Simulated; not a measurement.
# Cu2La2S2O2, BLYP: a self-consistent calculation at fixed positions

Program: an electronic-structure code (development build), plane waves with its own PAW datasets. The cell is disordered. It was generated, and needn't be a real material.

## Input

Lengths are in Å, energies in eV and positions fractional. Keys for the starting density, mixing and convergence are left out.

```yaml
crystal:
  lattice:
    - [4.856877, -0.183604, -0.087246]
    - [0.899593, 5.878745, -0.744264]
    - [-0.027907, 0.061303, 4.78587]
  atoms:
    - { symbol: Cu, position: [0.531927, 0.469391, 0.84215] }
    - { symbol: Cu, position: [0.54232, 0.86486, 0.873802] }
    - { symbol: La, position: [0.615885, 0.097028, 0.412284] }
    - { symbol: La, position: [0.065111, 0.34706, 0.090346] }
    - { symbol: S, position: [0.126438, 0.808947, 0.07575] }
    - { symbol: S, position: [0.911428, 0.555008, 0.611351] }
    - { symbol: O, position: [0.096044, 0.071285, 0.644532] }
    - { symbol: O, position: [0.045254, 0.81324, 0.473229] }
kpoints:
  mp_grid: { grid: [4, 3, 4], shift: [0.0, 0.0, 0.0] }
magnetization:
  spin_polarized: false
scf:
  occupations: { method: fermi_dirac }
  lower_state_search: "off"
hamiltonian:
  pseudopotentials: { kind: paw }
  xc: blyp
basis:
  ecutwfc: 420
```

## Result

- Free energy: -28755.5912 eV per cell, -3594.4489 eV per atom (its zero depends on the PAW datasets)
- Energy extrapolated to zero smearing: -28755.5245 eV per cell
- Valence electrons: 84
- k-points at the start of the run: 26
- Spin: not polarised

Electrons near each atom are the smooth valence density's integral over a sphere (radii in Å: Cu 1.40, La 1.40, S 1.32, O 0.95). The spheres may overlap, only waves up to 11 Å⁻¹ are summed, and the values aren't ionic charges.

| Atom | Electrons |
|---|---|
| Cu 1 | 18.68 |
| Cu 2 | 18.59 |
| La 3 | 8.29 |
| La 4 | 8.39 |
| S 5 | 5.42 |
| S 6 | 5.55 |
| O 7 | 5.55 |
| O 8 | 5.57 |

Long-wave Fourier components of the smooth valence density, as the integral over the cell of the density times exp(-iG·r), in electrons:

| h k l | d, Å | Re | Im |
|---|---|---|---|
| 0 1 0 | 5.917 | 0.69 | 7.23 |
| 1 0 0 | 4.829 | -15.5 | 4.46 |
| 0 0 1 | 4.756 | 13.2 | 23.1 |
| 1 1 0 | 3.967 | 1.68 | -6.25 |
| 0 1 -1 | 3.925 | -1.93 | 10.4 |
| 1 -1 0 | 3.550 | 3.17 | 2.61 |
| 0 1 1 | 3.522 | -14.6 | -1.08 |
| 1 0 -1 | 3.408 | -13.8 | 20.3 |
| 1 0 1 | 3.369 | -23.7 | -20.7 |
| 1 1 -1 | 3.180 | -14.1 | -15.2 |
| 0 2 0 | 2.959 | 11.6 | 19.5 |
| 1 1 1 | 2.929 | 8.29 | -5.68 |
| 1 -1 1 | 2.927 | 0.32 | 24.7 |
| 1 -1 -1 | 2.769 | 4.78 | 0.90 |

This state isn't known to be the ground state.
